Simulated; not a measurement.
# NdV2B2, r2SCAN +U: a self-consistent calculation at fixed positions

Program: an electronic-structure code (development build), plane waves with its own PAW datasets. The cell is a known structure type with other elements put in, at an estimated volume. It was generated, and needn't be a real material.

## Input

Lengths are in Å, energies in eV and positions fractional. Keys for the starting density, mixing and convergence are left out.

```yaml
crystal:
  lattice:
    - [0.0, 3.72246193, 0.0]
    - [3.72246193, 0.0, 0.0]
    - [1.86123047, 1.86123047, -4.89282978]
  atoms:
    - { symbol: Nd, position: [0.0, 0.0, 0.0], spin: 3.0 }
    - { symbol: V, position: [0.75, 0.25, 0.5], spin: 2.0 }
    - { symbol: V, position: [0.25, 0.75, 0.5], spin: 2.0 }
    - { symbol: B, position: [0.3806, 0.3806, 0.2388] }
    - { symbol: B, position: [0.6194, 0.6194, 0.7612] }
kpoints:
  mp_grid: { grid: [5, 5, 4], shift: [0.0, 0.0, 0.5] }
magnetization:
  spin_polarized: true
scf:
  occupations: { method: fermi_dirac }
hamiltonian:
  pseudopotentials: { kind: paw }
  xc: r2scan
  hubbard:
    projectors: all-electron-ortho-atomic
    sites:
      - { species: Nd, l: f, u_eff: 6.25 }
      - { species: V, l: d, u_eff: 4.58 }
basis:
  ecutwfc: 500
```

## Result

- Free energy: -13484.4131 eV per cell, -2696.8826 eV per atom (its zero depends on the PAW datasets)
- Energy extrapolated to zero smearing: -13484.3731 eV per cell
- Valence electrons: 46
- k-points at the start of the run: 50 (the crystal's symmetry wasn't imposed)
- Spin: collinear
- Total spin moment of the cell: about 1.0 μB

Electrons near each atom are the smooth valence density's integral over a sphere (radii in Å: Nd 1.40, V 1.40, B 1.15). The spheres may overlap, only waves up to 11 Å⁻¹ are summed, and the values aren't ionic charges. The spin moments are the program's own, from other spheres that don't overlap.

| Atom | Electrons | Spin moment, μB |
|---|---|---|
| Nd 1 | 11.64 | -3.12 |
| V 2 | 12.56 | 1.96 |
| V 3 | 12.56 | 1.96 |
| B 4 | 2.87 | -0.22 |
| B 5 | 2.87 | -0.22 |

Long-wave Fourier components of the smooth valence density, as its integral over the cell times exp(-iG·r), in electrons:

| h k l | d, Å | Re | Im |
|---|---|---|---|
| 0 0 1 | 4.893 | -11.1 | 0.00 |
| 0 1 0 | 3.479 | 5.12 | 0.00 |
| 1 0 0 | 3.479 | 5.12 | 0.00 |
| 0 1 1 | 3.479 | 5.16 | 0.00 |
| 1 0 1 | 3.479 | 5.15 | 0.00 |
| 1 -1 0 | 2.632 | -7.45 | 0.00 |
| 1 1 1 | 2.632 | -7.46 | 0.00 |
| 0 1 -1 | 2.453 | 6.13 | 0.00 |
| 1 0 -1 | 2.453 | 6.13 | 0.00 |
| 0 1 2 | 2.453 | 6.11 | 0.00 |
| 1 0 2 | 2.453 | 6.12 | 0.00 |
| 0 0 2 | 2.446 | 16.8 | 0.00 |
| 1 1 0 | 2.318 | 17.8 | 0.00 |
| 1 -1 1 | 2.318 | 17.8 | 0.00 |

This state isn't known to be the ground state. An open f shell has many self-consistent states, and a run often ends in a higher one.
